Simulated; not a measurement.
# Ca2Au2Bi2, a composed functional: a self-consistent calculation at fixed positions

Program: an electronic-structure code (development build), plane waves with its own PAW datasets. The cell is strained, with displaced atoms. It was generated, and needn't be a real material.

## Input

Lengths are in Å, energies in eV and positions fractional. Keys for the starting density, mixing and convergence are left out.

```yaml
crystal:
  lattice:
    - [-3.558176, 0.015554, 3.46685]
    - [3.504801, -0.019333, 3.413475]
    - [-0.034887, 6.916981, -0.003778]
  atoms:
    - { symbol: Ca, position: [0.976159, 0.988867, 0.000622] }
    - { symbol: Ca, position: [0.517541, 0.520791, 0.493161] }
    - { symbol: Au, position: [0.984443, 0.48987, 0.252684] }
    - { symbol: Au, position: [0.517066, 0.004133, 0.742633] }
    - { symbol: Bi, position: [0.016252, 0.971577, 0.504955] }
    - { symbol: Bi, position: [0.491421, 0.470899, 0.008393] }
kpoints:
  mp_grid: { grid: [4, 4, 3], shift: [0.5, 0.0, 0.5] }
magnetization:
  spin_polarized: false
scf:
  occupations: { method: fermi_dirac }
  lower_state_search: "off"
hamiltonian:
  pseudopotentials: { kind: paw }
  xc: { exchange: { pbe: 0.4, b88: 0.6 }, correlation: lyp }
basis:
  ecutwfc: 420
```

## Result

- Free energy: -54780.2183 eV per cell, -9130.0364 eV per atom (its zero depends on the PAW datasets)
- Energy extrapolated to zero smearing: -54780.2054 eV per cell
- Valence electrons: 88
- k-points at the start of the run: 24
- Spin: not polarised

Electrons near each atom are the smooth valence density's integral over a sphere (radii in Å: Ca 1.40, Au 1.40, Bi 1.40). The spheres may overlap, only waves up to 11 Å⁻¹ are summed, and the values aren't ionic charges.

| Atom | Electrons |
|---|---|
| Ca 1 | 8.47 |
| Ca 2 | 8.50 |
| Au 3 | 17.91 |
| Au 4 | 17.90 |
| Bi 5 | 12.92 |
| Bi 6 | 12.92 |

Long-wave Fourier components of the smooth valence density, as the integral over the cell of the density times exp(-iG·r), in electrons:

| h k l | d, Å | Re | Im |
|---|---|---|---|
| 0 0 1 | 6.917 | -1.09 | -0.70 |
| 1 0 0 | 4.966 | -0.08 | 3.45 |
| 0 1 0 | 4.891 | 0.07 | 0.07 |
| 1 0 1 | 4.046 | -6.52 | -27.0 |
| 1 0 -1 | 4.022 | -6.28 | 28.3 |
| 0 1 -1 | 4.008 | -6.18 | -33.9 |
| 0 1 1 | 3.979 | -7.52 | 25.7 |
| 1 -1 0 | 3.531 | 4.18 | -2.49 |
| 0 0 2 | 3.458 | 4.41 | -1.82 |
| 1 1 0 | 3.440 | 4.08 | 2.31 |
| 1 -1 1 | 3.158 | -0.42 | 1.13 |
| 1 -1 -1 | 3.132 | 2.42 | 1.97 |
| 1 1 -1 | 3.082 | 4.07 | 4.33 |
| 1 1 1 | 3.079 | -2.93 | 3.39 |

This state isn't known to be the ground state.
